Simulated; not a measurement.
# I4La4, r2SCAN: a self-consistent calculation at fixed positions

Program: an electronic-structure code (development build), plane waves with its own PAW datasets. The cell is strained, with displaced atoms. It was generated, and needn't be a real material.

## Input

Lengths are in Å, energies in eV and positions fractional. Keys for the starting density, mixing and convergence are left out.

```yaml
crystal:
  lattice:
    - [6.113138, 3.582215, 0.04052]
    - [-1.951419, 3.432751, 0.030414]
    - [4.044768, 0.168748, 10.06558]
  atoms:
    - { symbol: I, position: [0.062768, 0.695611, 0.241805] }
    - { symbol: I, position: [0.560989, 0.11795, 0.265616] }
    - { symbol: I, position: [0.42972, 0.878923, 0.733088] }
    - { symbol: I, position: [0.958585, 0.412246, 0.764404] }
    - { symbol: La, position: [0.031874, 0.001594, 0.001948] }
    - { symbol: La, position: [0.506319, 0.597029, 0.007119] }
    - { symbol: La, position: [0.224306, 0.777193, 0.500399] }
    - { symbol: La, position: [0.706361, 0.285703, 0.524868] }
kpoints:
  mp_grid: { grid: [3, 5, 2], shift: [0.0, 0.0, 0.5] }
magnetization:
  spin_polarized: false
scf:
  occupations: { method: fermi_dirac }
  lower_state_search: "off"
hamiltonian:
  pseudopotentials: { kind: paw }
  xc: r2scan
basis:
  ecutwfc: 500
```

## Result

- Free energy: -55179.9517 eV per cell, -6897.4940 eV per atom (its zero depends on the PAW datasets)
- Energy extrapolated to zero smearing: -55179.8545 eV per cell
- Valence electrons: 112
- k-points at the start of the run: 15
- Spin: not polarised

Electrons near each atom are the smooth valence density's integral over a sphere (radii in Å: I 1.40, La 1.40). The spheres may overlap, only waves up to 11 Å⁻¹ are summed, and the values aren't ionic charges.

| Atom | Electrons |
|---|---|
| I 1 | 15.18 |
| I 2 | 15.16 |
| I 3 | 15.21 |
| I 4 | 15.16 |
| La 5 | 8.23 |
| La 6 | 8.19 |
| La 7 | 8.21 |
| La 8 | 8.22 |

Long-wave Fourier components of the smooth valence density, as its integral over the cell times exp(-iG·r), in electrons:

| h k l | d, Å | Re | Im |
|---|---|---|---|
| 0 0 1 | 10.059 | -0.89 | 0.93 |
| 1 0 1 | 6.706 | 6.73 | -0.03 |
| 1 0 0 | 6.659 | -0.24 | -4.36 |
| 0 0 2 | 5.030 | -25.3 | -2.36 |
| 1 0 2 | 4.898 | -3.19 | 3.07 |
| 1 0 -1 | 4.843 | 3.99 | -1.60 |
| 0 1 0 | 3.885 | 4.13 | 8.51 |
| 0 1 -1 | 3.863 | -3.90 | 9.43 |
| 2 0 1 | 3.542 | -12.0 | 1.67 |
| 1 0 3 | 3.516 | -14.4 | -1.27 |
| 1 0 -2 | 3.482 | -0.11 | -0.98 |
| 1 1 0 | 3.468 | 2.14 | -0.96 |
| 1 -1 1 | 3.430 | -0.36 | 1.14 |
| 0 1 1 | 3.425 | 0.44 | -3.50 |

This state isn't known to be the ground state.
